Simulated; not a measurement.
# Rh3YSi, PBE: a self-consistent calculation at fixed positions

Program: an electronic-structure code (development build), plane waves with its own PAW datasets. The cell is a known structure type with other elements put in, at an estimated volume. It was generated, and needn't be a real material.

## Input

Lengths are in Å, energies in eV and positions fractional. Keys for the starting density, mixing and convergence are left out.

```yaml
crystal:
  lattice:
    - [4.350321, 0.0, 0.0]
    - [0.0, 4.350321, 0.0]
    - [0.0, 0.0, 4.350321]
  atoms:
    - { symbol: Rh, position: [0.0, 0.5, 0.5] }
    - { symbol: Rh, position: [0.5, 0.0, 0.5] }
    - { symbol: Rh, position: [0.5, 0.5, 0.0] }
    - { symbol: "Y", position: [0.0, 0.0, 0.0] }
    - { symbol: Si, position: [0.5, 0.5, 0.5] }
kpoints:
  mp_grid: { grid: [4, 4, 4], shift: [0.0, 0.0, 0.0] }
magnetization:
  spin_polarized: false
scf:
  occupations: { method: fermi_dirac }
  lower_state_search: "off"
hamiltonian:
  pseudopotentials: { kind: paw }
  xc: pbe
basis:
  ecutwfc: 420
```

## Result

- Free energy: -23696.1535 eV per cell, -4739.2307 eV per atom (its zero depends on the PAW datasets)
- Energy extrapolated to zero smearing: -23696.1455 eV per cell
- Valence electrons: 66
- k-points at the start of the run: 10
- Spin: not polarised

Electrons near each atom are the smooth valence density's integral over a sphere (radii in Å: Rh 1.40, Y 1.40, Si 1.40). The spheres may overlap, only waves up to 11 Å⁻¹ are summed, and the values aren't ionic charges.

| Atom | Electrons |
|---|---|
| Rh 1 | 16.56 |
| Rh 2 | 16.56 |
| Rh 3 | 16.56 |
| Y 4 | 8.83 |
| Si 5 | 5.42 |

Long-wave Fourier components of the smooth valence density, as its integral over the cell times exp(-iG·r), in electrons:

| h k l | d, Å | Re | Im |
|---|---|---|---|
| 0 0 1 | 4.350 | -8.36 | 0.00 |
| 0 1 0 | 4.350 | -8.36 | 0.00 |
| 1 0 0 | 4.350 | -8.36 | 0.00 |
| 0 1 1 | 3.076 | -4.46 | 0.00 |
| 0 1 -1 | 3.076 | -4.46 | 0.00 |
| 1 0 1 | 3.076 | -4.46 | 0.00 |
| 1 0 -1 | 3.076 | -4.46 | 0.00 |
| 1 1 0 | 3.076 | -4.46 | 0.00 |
| 1 -1 0 | 3.076 | -4.46 | 0.00 |
| 1 1 1 | 2.512 | 30.6 | 0.00 |
| 1 1 -1 | 2.512 | 30.6 | 0.00 |
| 1 -1 1 | 2.512 | 30.6 | 0.00 |
| 1 -1 -1 | 2.512 | 30.6 | 0.00 |
| 0 0 2 | 2.175 | 26.1 | 0.00 |

This state isn't known to be the ground state.
